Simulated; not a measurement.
# FeF6Pt2Na, PBE: a self-consistent calculation at fixed positions

Program: an electronic-structure code (development build), plane waves with its own PAW datasets. The cell is a known structure type with other elements put in, at an estimated volume. It was generated, and needn't be a real material.

## Input

Lengths are in Å, energies in eV and positions fractional. Keys for the starting density, mixing and convergence are left out.

```yaml
crystal:
  lattice:
    - [0.0, 3.696932, 3.696932]
    - [3.696932, 0.0, 3.696932]
    - [3.696932, 3.696932, 0.0]
  atoms:
    - { symbol: Fe, position: [0.0, 0.0, 0.0] }
    - { symbol: F, position: [0.7716, 0.2284, 0.2284] }
    - { symbol: F, position: [0.2284, 0.7716, 0.2284] }
    - { symbol: F, position: [0.2284, 0.7716, 0.7716] }
    - { symbol: F, position: [0.7716, 0.2284, 0.7716] }
    - { symbol: F, position: [0.2284, 0.2284, 0.7716] }
    - { symbol: F, position: [0.7716, 0.7716, 0.2284] }
    - { symbol: Pt, position: [0.25, 0.25, 0.25] }
    - { symbol: Pt, position: [0.75, 0.75, 0.75] }
    - { symbol: Na, position: [0.5, 0.5, 0.5] }
kpoints:
  mp_grid: { grid: [4, 4, 4], shift: [0.0, 0.0, 0.0] }
magnetization:
  spin_polarized: false
scf:
  occupations: { method: gaussian, width: 0.225 }
  lower_state_search: "off"
hamiltonian:
  pseudopotentials: { kind: paw }
  xc: pbe
basis:
  ecutwfc: 420
```

## Result

- Free energy: -35852.0692 eV per cell, -3585.2069 eV per atom (its zero depends on the PAW datasets)
- Energy extrapolated to zero smearing: -35851.8709 eV per cell
- Valence electrons: 103
- k-points at the start of the run: 8
- Spin: not polarised

Electrons near each atom are the smooth valence density's integral over a sphere (radii in Å: Fe 1.40, F 0.96, Pt 1.40, Na 1.40). The spheres may overlap, only waves up to 11 Å⁻¹ are summed, and the values aren't ionic charges.

| Atom | Electrons |
|---|---|
| Fe 1 | 20.43 |
| F 2 | 6.81 |
| F 3 | 6.81 |
| F 4 | 6.81 |
| F 5 | 6.81 |
| F 6 | 6.81 |
| F 7 | 6.81 |
| Pt 8 | 16.59 |
| Pt 9 | 16.59 |
| Na 10 | 9.41 |

Long-wave Fourier components of the smooth valence density, as its integral over the cell times exp(-iG·r), in electrons:

| h k l | d, Å | Re | Im |
|---|---|---|---|
| 0 0 1 | 4.269 | 10.6 | 0.00 |
| 0 1 0 | 4.269 | 10.6 | 0.00 |
| 1 0 0 | 4.269 | 10.6 | 0.00 |
| 1 1 1 | 4.269 | 10.6 | 0.00 |
| 0 1 1 | 3.697 | 6.41 | 0.00 |
| 1 0 1 | 3.697 | 6.41 | 0.00 |
| 1 1 0 | 3.697 | 6.41 | 0.00 |
| 0 1 -1 | 2.614 | 26.4 | 0.00 |
| 1 0 -1 | 2.614 | 26.4 | 0.00 |
| 1 1 2 | 2.614 | 26.4 | 0.00 |
| 1 2 1 | 2.614 | 26.4 | 0.00 |
| 1 -1 0 | 2.614 | 26.4 | 0.00 |
| 2 1 1 | 2.614 | 26.4 | 0.00 |
| 0 1 2 | 2.229 | 2.43 | 0.00 |

This state isn't known to be the ground state.
